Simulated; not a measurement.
# B6Cr2Zr, r2SCAN: a self-consistent calculation at fixed positions

Program: an electronic-structure code (development build), plane waves with its own PAW datasets. The cell is a known structure type with other elements put in, then strained and with its atoms displaced. It was generated, and needn't be a real material.

## Input

Lengths are in Å, energies in eV and positions fractional. Keys for the starting density, mixing and convergence are left out.

```yaml
crystal:
  lattice:
    - [-1.381105, 3.004481, 3.774571]
    - [2.904607, 0.059605, 0.006795]
    - [1.505504, 3.109454, -3.810322]
  atoms:
    - { symbol: B, position: [0.548244, 0.367787, 0.930007] }
    - { symbol: B, position: [0.080206, 0.305775, 0.454046] }
    - { symbol: B, position: [0.44187, 0.676008, 0.081731] }
    - { symbol: B, position: [0.941296, 0.661457, 0.564457] }
    - { symbol: Cr, position: [0.362324, 0.886431, 0.639257] }
    - { symbol: Cr, position: [0.656919, 0.204698, 0.34665] }
    - { symbol: Zr, position: [0.993251, 0.996138, 0.008779] }
    - { symbol: B, position: [0.653261, 0.500756, 0.641311] }
    - { symbol: B, position: [0.365373, 0.503396, 0.353832] }
kpoints:
  mp_grid: { grid: [4, 7, 4], shift: [0.0, 0.0, 0.0] }
magnetization:
  spin_polarized: false
scf:
  occupations: { method: methfessel_paxton, width: 0.11 }
  lower_state_search: "off"
hamiltonian:
  pseudopotentials: { kind: paw }
  xc: r2scan
basis:
  ecutwfc: 500
```

## Result

- Free energy: -11900.3573 eV per cell, -1322.2619 eV per atom (its zero depends on the PAW datasets)
- Energy extrapolated to zero smearing: -11900.3578 eV per cell
- Valence electrons: 58
- k-points at the start of the run: 58
- Spin: not polarised

Electrons near each atom are the smooth valence density's integral over a sphere (radii in Å: B 1.15, Cr 1.40, Zr 1.40). The spheres may overlap, only waves up to 11 Å⁻¹ are summed, and the values aren't ionic charges.

| Atom | Electrons |
|---|---|
| B 1 | 3.84 |
| B 2 | 3.93 |
| B 3 | 4.02 |
| B 4 | 3.93 |
| Cr 5 | 15.46 |
| Cr 6 | 15.52 |
| Zr 7 | 10.28 |
| B 8 | 4.25 |
| B 9 | 4.45 |

Long-wave Fourier components of the smooth valence density, as its integral over the cell times exp(-iG·r), in electrons:

| h k l | d, Å | Re | Im |
|---|---|---|---|
| 0 0 1 | 4.788 | -8.57 | -1.09 |
| 1 0 0 | 4.732 | -8.36 | 1.00 |
| 1 0 -1 | 3.796 | 0.15 | 0.90 |
| 1 0 1 | 3.055 | 18.6 | 0.08 |
| 0 1 0 | 2.716 | 9.13 | -2.47 |
| 1 -1 -1 | 2.707 | 12.8 | 2.73 |
| 0 1 1 | 2.664 | -10.4 | 4.18 |
| 1 -1 0 | 2.581 | -9.76 | -3.70 |
| 0 0 2 | 2.394 | 2.24 | -1.17 |
| 2 0 0 | 2.366 | 2.13 | 0.91 |
| 1 0 -2 | 2.348 | 17.5 | -1.42 |
| 2 0 -1 | 2.328 | 17.2 | -1.48 |
| 1 -1 -2 | 2.181 | 7.40 | 0.44 |
| 1 1 0 | 2.180 | 9.48 | -1.73 |

This state isn't known to be the ground state.
